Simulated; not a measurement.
# Ga4ErV2, a composed functional: a self-consistent calculation at fixed positions

Program: an electronic-structure code (development build), plane waves with its own PAW datasets. The cell is strained, with displaced atoms. It was generated, and needn't be a real material.

## Input

Lengths are in Å, energies in eV and positions fractional. Keys for the starting density, mixing and convergence are left out.

```yaml
crystal:
  lattice:
    - [0.138938, -0.131228, 5.371387]
    - [3.403227, -3.37032, 2.855547]
    - [3.212143, 3.318174, -2.680847]
  atoms:
    - { symbol: Ga, position: [0.408527, 0.946259, 0.600656] }
    - { symbol: Ga, position: [0.291289, 0.41239, 0.945416] }
    - { symbol: Ga, position: [0.67708, 0.000668, 0.32114] }
    - { symbol: Ga, position: [0.699685, 0.584726, 0.012434] }
    - { symbol: Er, position: [0.989645, 0.980441, 0.99685] }
    - { symbol: V, position: [0.760391, 0.482618, 0.5181] }
    - { symbol: V, position: [0.302781, 0.513962, 0.576583] }
kpoints:
  mp_grid: { grid: [5, 4, 4], shift: [0.0, 0.0, 0.0] }
magnetization:
  spin_polarized: false
scf:
  occupations: { method: tetrahedron }
hamiltonian:
  pseudopotentials: { kind: paw }
  xc: { exchange: r2scan, correlation: pbesol }
basis:
  ecutwfc: 500
```

## Result

- Free energy: -33130.7934 eV per cell, -4732.9705 eV per atom (its zero depends on the PAW datasets)
- Valence electrons: 100
- k-points at the start of the run: 42
- Spin: not polarised

Electrons near each atom are the smooth valence density's integral over a sphere (radii in Å: Ga 1.40, Er 1.40, V 1.40). The spheres may overlap, only waves up to 11 Å⁻¹ are summed, and the values aren't ionic charges.

| Atom | Electrons |
|---|---|
| Ga 1 | 12.39 |
| Ga 2 | 12.54 |
| Ga 3 | 12.24 |
| Ga 4 | 12.45 |
| Er 5 | 20.11 |
| V 6 | 12.24 |
| V 7 | 12.31 |

Long-wave Fourier components of the smooth valence density, as its integral over the cell times exp(-iG·r), in electrons:

| h k l | d, Å | Re | Im |
|---|---|---|---|
| 0 1 0 | 4.685 | -0.81 | 5.46 |
| 0 0 1 | 4.620 | 5.70 | 5.97 |
| 1 1 0 | 4.273 | 5.30 | 3.37 |
| 1 1 -1 | 4.252 | 9.01 | 5.23 |
| 1 0 -1 | 4.062 | 3.43 | 3.31 |
| 1 0 0 | 4.053 | -4.95 | 5.21 |
| 0 1 1 | 3.304 | 4.42 | -10.6 |
| 0 1 -1 | 3.275 | 4.65 | 10.0 |
| 2 1 -1 | 2.680 | 27.7 | -5.78 |
| 1 2 0 | 2.675 | 13.7 | 5.19 |
| 1 2 -1 | 2.662 | 16.3 | 4.78 |
| 1 1 1 | 2.600 | 16.5 | 6.72 |
| 1 1 -2 | 2.586 | 26.7 | -8.30 |
| 1 0 -2 | 2.548 | 15.7 | -5.61 |

This state isn't known to be the ground state.
